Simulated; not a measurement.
# Nd2Mn4Si4, PBE +U: a self-consistent calculation at fixed positions

Program: an electronic-structure code (development build), plane waves with its own PAW datasets. The cell matches entry 1008546 of the Crystallography Open Database, at 0.979 times its volume per atom.

## Input

Lengths are in Å, energies in eV and positions fractional. Keys for the starting density, mixing and convergence are left out.

```yaml
crystal:
  lattice:
    - [0.0, 0.0, 10.43653164]
    - [3.97005267, 0.0, 0.0]
    - [0.0, 3.97005267, 0.0]
  atoms:
    - { symbol: Nd, position: [0.0, 0.0, 0.0], spin: 2.1 }
    - { symbol: Nd, position: [0.5, 0.5, 0.5], spin: -2.1 }
    - { symbol: Mn, position: [0.25, 0.0, 0.5], spin: 3.15 }
    - { symbol: Mn, position: [0.75, 0.5, 0.0], spin: -3.15 }
    - { symbol: Mn, position: [0.25, 0.5, 0.0], spin: 3.15 }
    - { symbol: Mn, position: [0.75, 0.0, 0.5], spin: -3.15 }
    - { symbol: Si, position: [0.3806, 0.0, 0.0], spin: 0.0 }
    - { symbol: Si, position: [0.8806, 0.5, 0.5], spin: 0.0 }
    - { symbol: Si, position: [0.1194, 0.5, 0.5], spin: 0.0 }
    - { symbol: Si, position: [0.6194, 0.0, 0.0], spin: 0.0 }
  symmetry: { detect: false, time_reversal: true }
kpoints:
  mp_grid: { grid: [2, 5, 5], shift: [0.0, 0.5, 0.5] }
magnetization:
  spin_polarized: true
scf:
  occupations: { method: cold, width: 0.1953 }
hamiltonian:
  pseudopotentials: { kind: paw }
  xc: pbe
  hubbard:
    projectors: all-electron-ortho-atomic
    sites:
      - { species: Mn, l: d, u_eff: 5.52 }
      - { species: Nd, l: f, u_eff: 2.32 }
basis:
  ecutwfc: 420
```

## Result

- Free energy: -32792.9227 eV per cell, -3279.2923 eV per atom (its zero depends on the PAW datasets)
- Energy extrapolated to zero smearing: -32792.9241 eV per cell
- Valence electrons: 104
- k-points at the start of the run: 26
- Spin: collinear
- Total spin moment of the cell: about -9.8 μB

Electrons near each atom are the smooth valence density's integral over a sphere (radii in Å: Nd 1.40, Mn 1.40, Si 1.40). The spheres may overlap, only waves up to 11 Å⁻¹ are summed, and the values aren't ionic charges. The spin moments are the program's own, from other spheres that don't overlap.

| Atom | Electrons | Spin moment, μB |
|---|---|---|
| Nd 1 | 11.62 | 3.11 |
| Nd 2 | 11.62 | 3.11 |
| Mn 3 | 14.58 | -3.93 |
| Mn 4 | 14.58 | -3.93 |
| Mn 5 | 14.58 | -3.93 |
| Mn 6 | 14.58 | -3.93 |
| Si 7 | 3.81 | 0.12 |
| Si 8 | 3.81 | 0.12 |
| Si 9 | 3.81 | 0.12 |
| Si 10 | 3.81 | 0.12 |

Long-wave Fourier components of the smooth valence density, as its integral over the cell times exp(-iG·r), in electrons:

| h k l | d, Å | Re | Im |
|---|---|---|---|
| 2 0 0 | 5.218 | -30.3 | 0.00 |
| 1 0 1 | 3.711 | 11.3 | 0.00 |
| 1 0 -1 | 3.711 | 11.3 | 0.00 |
| 1 1 0 | 3.711 | 11.3 | 0.00 |
| 1 -1 0 | 3.711 | 11.3 | 0.00 |
| 0 1 1 | 2.807 | -24.1 | 0.00 |
| 0 1 -1 | 2.807 | -24.1 | 0.00 |
| 3 0 1 | 2.616 | 12.5 | 0.00 |
| 3 0 -1 | 2.616 | 12.5 | 0.00 |
| 3 1 0 | 2.616 | 12.5 | 0.00 |
| 3 -1 0 | 2.616 | 12.5 | 0.00 |
| 4 0 0 | 2.609 | 45.3 | 0.00 |
| 2 1 1 | 2.472 | 45.9 | 0.00 |
| 2 1 -1 | 2.472 | 45.9 | 0.00 |

This state isn't known to be the ground state. An open f shell has many self-consistent states, and a run often ends in a higher one.
